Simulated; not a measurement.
# Au6In6La6, a composed functional: a self-consistent calculation at fixed positions

Program: an electronic-structure code (development build), plane waves with its own PAW datasets. The cell is disordered. It was generated, and needn't be a real material.

## Input

Lengths are in Å, energies in eV and positions fractional. Keys for the starting density, mixing and convergence are left out.

```yaml
crystal:
  lattice:
    - [8.664998, 0.699125, -0.196049]
    - [-1.48653, 6.667448, 1.56324]
    - [2.07741, -4.678207, 6.521615]
  atoms:
    - { symbol: Au, position: [0.458522, 0.439359, 0.581627] }
    - { symbol: Au, position: [0.867512, 0.859769, 0.898444] }
    - { symbol: In, position: [0.693475, 0.088937, 0.826982] }
    - { symbol: In, position: [0.983864, 0.727593, 0.554235] }
    - { symbol: In, position: [0.069087, 0.37072, 0.590998] }
    - { symbol: In, position: [0.598028, 0.163175, 0.278816] }
    - { symbol: In, position: [0.483325, 0.062508, 0.616713] }
    - { symbol: In, position: [0.400675, 0.171056, 0.068936] }
    - { symbol: Au, position: [0.742337, 0.515561, 0.668277] }
    - { symbol: Au, position: [0.524294, 0.685597, 0.000401] }
    - { symbol: Au, position: [0.775364, 0.497984, 0.96977] }
    - { symbol: Au, position: [0.289605, 0.120462, 0.370815] }
    - { symbol: La, position: [0.239227, 0.369727, 0.883629] }
    - { symbol: La, position: [0.943972, 0.29849, 0.196468] }
    - { symbol: La, position: [0.026217, 0.823433, 0.178588] }
    - { symbol: La, position: [0.682601, 0.684823, 0.398835] }
    - { symbol: La, position: [0.245719, 0.799278, 0.779114] }
    - { symbol: La, position: [0.305184, 0.653249, 0.321123] }
kpoints:
  mp_grid: { grid: [2, 3, 3], shift: [0.5, 0.5, 0.5] }
magnetization:
  spin_polarized: false
scf:
  occupations: { method: gaussian, width: 0.0324 }
  lower_state_search: "off"
hamiltonian:
  pseudopotentials: { kind: paw }
  xc: { exchange: { b88: 0.69, slater: 0.31 }, correlation: lyp }
basis:
  ecutwfc: 420
```

## Result

- Free energy: -148684.3412 eV per cell, -8260.2412 eV per atom (its zero depends on the PAW datasets)
- Energy extrapolated to zero smearing: -148684.3384 eV per cell
- Valence electrons: 258
- k-points at the start of the run: 9
- Spin: not polarised

Electrons near each atom are the smooth valence density's integral over a sphere (radii in Å: Au 1.40, In 1.40, La 1.40). The spheres may overlap, only waves up to 11 Å⁻¹ are summed, and the values aren't ionic charges.

| Atom | Electrons |
|---|---|
| Au 1 | 18.10 |
| Au 2 | 18.04 |
| In 3 | 11.61 |
| In 4 | 11.82 |
| In 5 | 11.62 |
| In 6 | 11.68 |
| In 7 | 11.73 |
| In 8 | 11.71 |
| Au 9 | 18.05 |
| Au 10 | 17.86 |
| Au 11 | 18.00 |
| Au 12 | 18.06 |
| La 13 | 8.39 |
| La 14 | 8.31 |
| La 15 | 8.34 |
| La 16 | 8.35 |
| La 17 | 8.39 |
| La 18 | 8.35 |

Long-wave Fourier components of the smooth valence density, as its integral over the cell times exp(-iG·r), in electrons:

| h k l | d, Å | Re | Im |
|---|---|---|---|
| 1 0 0 | 8.522 | -26.0 | 17.9 |
| 0 0 1 | 7.467 | 1.33 | 21.5 |
| 0 1 0 | 6.362 | -21.5 | 1.50 |
| 0 1 -1 | 6.222 | 22.0 | 37.4 |
| 1 0 1 | 6.061 | -21.0 | 30.0 |
| 1 -1 1 | 5.544 | 4.20 | 21.0 |
| 1 -1 0 | 5.278 | 16.7 | -40.7 |
| 1 0 -1 | 5.257 | 27.6 | 23.0 |
| 1 1 0 | 4.935 | -22.5 | 1.90 |
| 1 1 -1 | 4.629 | 15.8 | -8.76 |
| 2 0 0 | 4.261 | -3.01 | 18.5 |
| 0 1 1 | 4.101 | -4.44 | -3.21 |
| 0 1 -2 | 3.990 | -12.9 | -14.9 |
| 2 0 1 | 3.951 | -14.7 | 1.54 |

This state isn't known to be the ground state.
